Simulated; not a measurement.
# HfCo3B2, r2SCAN: a self-consistent calculation at fixed positions

Program: an electronic-structure code (development build), plane waves with its own PAW datasets. The cell is a known structure type with other elements put in, at an estimated volume. It was generated, and needn't be a real material.

## Input

Lengths are in Å, energies in eV and positions fractional. Keys for the starting density, mixing and convergence are left out.

```yaml
crystal:
  lattice:
    - [2.455296, 4.252695, 0.0]
    - [-2.455296, 4.252695, 0.0]
    - [0.0, 0.0, 3.07278]
  atoms:
    - { symbol: Hf, position: [0.0, 0.0, 0.0] }
    - { symbol: Co, position: [0.5, 0.5, 0.5] }
    - { symbol: Co, position: [0.5, 0.0, 0.5] }
    - { symbol: Co, position: [0.0, 0.5, 0.5] }
    - { symbol: B, position: [0.3333, 0.3334, 0.0] }
    - { symbol: B, position: [0.6666, 0.6667, 0.0] }
kpoints:
  mp_grid: { grid: [4, 4, 6], shift: [0.0, 0.0, 0.0] }
magnetization:
  spin_polarized: false
scf:
  occupations: { method: methfessel_paxton, width: 0.1966 }
  lower_state_search: "off"
hamiltonian:
  pseudopotentials: { kind: paw }
  xc: r2scan
basis:
  ecutwfc: 500
```

## Result

- Free energy: -31443.5692 eV per cell, -5240.5949 eV per atom (its zero depends on the PAW datasets)
- Energy extrapolated to zero smearing: -31443.5693 eV per cell
- Valence electrons: 83
- k-points at the start of the run: 28
- Spin: not polarised

Electrons near each atom are the smooth valence density's integral over a sphere (radii in Å: Hf 1.40, Co 1.39, B 1.15). The spheres may overlap, only waves up to 11 Å⁻¹ are summed, and the values aren't ionic charges.

| Atom | Electrons |
|---|---|
| Hf 1 | 23.78 |
| Co 2 | 17.47 |
| Co 3 | 17.47 |
| Co 4 | 17.47 |
| B 5 | 3.06 |
| B 6 | 3.06 |

Long-wave Fourier components of the smooth valence density, as its integral over the cell times exp(-iG·r), in electrons:

| h k l | d, Å | Re | Im |
|---|---|---|---|
| 0 1 0 | 4.253 | 4.26 | 0.00 |
| 1 0 0 | 4.253 | 4.26 | 0.00 |
| 1 1 0 | 4.253 | 4.26 | 0.00 |
| 0 0 1 | 3.073 | -18.0 | 0.00 |
| 0 1 1 | 2.491 | 25.4 | 0.00 |
| 0 1 -1 | 2.491 | 25.4 | 0.00 |
| 1 0 1 | 2.491 | 25.4 | 0.00 |
| 1 0 -1 | 2.491 | 25.4 | 0.00 |
| 1 1 1 | 2.491 | 25.4 | 0.00 |
| 1 1 -1 | 2.491 | 25.4 | 0.00 |
| 1 -1 0 | 2.455 | 5.44 | 0.00 |
| 1 2 0 | 2.455 | 5.44 | 0.00 |
| 2 1 0 | 2.455 | 5.44 | 0.00 |
| 0 2 0 | 2.126 | 42.5 | 0.00 |

This state isn't known to be the ground state.
